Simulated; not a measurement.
# LaZn5, PBE: a self-consistent calculation at fixed positions

Program: an electronic-structure code (development build), plane waves with its own PAW datasets. The cell matches entry 2233312 of the Crystallography Open Database, at 1.016 times its volume per atom.

## Input

Lengths are in Å, energies in eV and positions fractional. Keys for the starting density, mixing and convergence are left out.

```yaml
crystal:
  lattice:
    - [5.494856, 0.0, 0.0]
    - [-2.747428, 4.75869, 0.0]
    - [0.0, 0.0, 4.280346]
  atoms:
    - { symbol: La, position: [0.0, 0.0, 0.0] }
    - { symbol: Zn, position: [0.3333, 0.6667, 0.0] }
    - { symbol: Zn, position: [0.6666, 0.3333, 0.0] }
    - { symbol: Zn, position: [0.5, 0.0, 0.5] }
    - { symbol: Zn, position: [0.5, 0.5, 0.5] }
    - { symbol: Zn, position: [0.0, 0.5, 0.5] }
kpoints:
  mp_grid: { grid: [4, 4, 4], shift: [0.0, 0.0, 0.0] }
magnetization:
  spin_polarized: false
scf:
  occupations: { method: fermi_dirac }
  lower_state_search: "off"
hamiltonian:
  pseudopotentials: { kind: paw }
  xc: pbe
basis:
  ecutwfc: 420
```

## Result

- Free energy: -22847.1048 eV per cell, -3807.8508 eV per atom (its zero depends on the PAW datasets)
- Energy extrapolated to zero smearing: -22847.0641 eV per cell
- Valence electrons: 71
- k-points at the start of the run: 21
- Spin: not polarised

Electrons near each atom are the smooth valence density's integral over a sphere (radii in Å: La 1.40, Zn 1.40). The spheres may overlap, only waves up to 11 Å⁻¹ are summed, and the values aren't ionic charges.

| Atom | Electrons |
|---|---|
| La 1 | 8.17 |
| Zn 2 | 11.38 |
| Zn 3 | 11.38 |
| Zn 4 | 11.33 |
| Zn 5 | 11.33 |
| Zn 6 | 11.33 |

Long-wave Fourier components of the smooth valence density, as its integral over the cell times exp(-iG·r), in electrons:

| h k l | d, Å | Re | Im |
|---|---|---|---|
| 0 1 0 | 4.759 | -13.4 | 0.00 |
| 1 0 0 | 4.759 | -13.4 | 0.00 |
| 1 -1 0 | 4.759 | -13.4 | 0.00 |
| 0 0 1 | 4.280 | -3.59 | 0.00 |
| 0 1 1 | 3.182 | 4.34 | 0.00 |
| 0 1 -1 | 3.182 | 4.34 | 0.00 |
| 1 0 1 | 3.182 | 4.33 | 0.00 |
| 1 0 -1 | 3.182 | 4.33 | 0.00 |
| 1 -1 1 | 3.182 | 4.33 | 0.00 |
| 1 -1 -1 | 3.182 | 4.33 | 0.00 |
| 1 1 0 | 2.747 | 11.3 | 0.01 |
| 1 -2 0 | 2.747 | 11.3 | 0.01 |
| 2 -1 0 | 2.747 | 11.3 | 0.01 |
| 0 2 0 | 2.379 | 17.0 | 0.00 |

This state isn't known to be the ground state.
